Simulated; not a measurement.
# Co2F4, PBE +U: a self-consistent calculation at fixed positions

Program: an electronic-structure code (development build), plane waves with its own PAW datasets. The cell is a known structure type with other elements put in, at an estimated volume. It was generated, and needn't be a real material.

## Input

Lengths are in Å, energies in eV and positions fractional. Keys for the starting density, mixing and convergence are left out.

```yaml
crystal:
  lattice:
    - [4.74921462, 0.0, 0.0]
    - [0.0, 4.74921462, 0.0]
    - [0.0, 0.0, 3.1219042]
  atoms:
    - { symbol: Co, position: [0.0, 0.0, 0.0], spin: 3.0 }
    - { symbol: Co, position: [0.5, 0.5, 0.5], spin: -3.0 }
    - { symbol: F, position: [0.304, 0.304, 0.0] }
    - { symbol: F, position: [0.696, 0.696, 0.0] }
    - { symbol: F, position: [0.804, 0.196, 0.5] }
    - { symbol: F, position: [0.196, 0.804, 0.5] }
kpoints:
  mp_grid: { grid: [4, 4, 6], shift: [0.0, 0.0, 0.5] }
magnetization:
  spin_polarized: true
scf:
  occupations: { method: gaussian, width: 0.0347 }
hamiltonian:
  pseudopotentials: { kind: paw }
  xc: pbe
  hubbard:
    projectors: all-electron-ortho-atomic
    sites: [{ species: Co, l: d, u_eff: 2.77 }]
basis:
  ecutwfc: 420
```

## Result

- Free energy: -13484.2019 eV per cell, -2247.3670 eV per atom (its zero depends on the PAW datasets)
- Energy extrapolated to zero smearing: -13484.2019 eV per cell
- Valence electrons: 62
- k-points at the start of the run: 21
- Spin: collinear
- Total spin moment of the cell: about 0.0 μB

Electrons near each atom are the smooth valence density's integral over a sphere (radii in Å: Co 1.39, F 0.96). The spheres may overlap, only waves up to 11 Å⁻¹ are summed, and the values aren't ionic charges. The spin moments are the program's own, from other spheres that don't overlap.

| Atom | Electrons | Spin moment, μB |
|---|---|---|
| Co 1 | 16.45 | 2.59 |
| Co 2 | 16.45 | -2.59 |
| F 3 | 6.75 | -0.03 |
| F 4 | 6.75 | -0.03 |
| F 5 | 6.75 | 0.03 |
| F 6 | 6.75 | 0.03 |

Long-wave Fourier components of the smooth valence density, as its integral over the cell times exp(-iG·r), in electrons:

| h k l | d, Å | Re | Im |
|---|---|---|---|
| 1 1 0 | 3.358 | 28.6 | 0.00 |
| 1 -1 0 | 3.358 | 28.6 | 0.00 |
| 0 1 1 | 2.609 | 16.3 | 0.00 |
| 0 1 -1 | 2.609 | 16.3 | 0.00 |
| 1 0 1 | 2.609 | 16.3 | 0.00 |
| 1 0 -1 | 2.609 | 16.3 | 0.00 |
| 0 2 0 | 2.375 | 7.27 | 0.00 |
| 2 0 0 | 2.375 | 7.27 | 0.00 |
| 1 1 1 | 2.287 | -16.1 | 0.00 |
| 1 1 -1 | 2.287 | -16.1 | 0.00 |
| 1 -1 1 | 2.287 | 16.1 | 0.00 |
| 1 -1 -1 | 2.287 | 16.1 | 0.00 |
| 1 2 0 | 2.124 | 10.1 | 0.00 |
| 1 -2 0 | 2.124 | -10.1 | 0.00 |

This state isn't known to be the ground state.
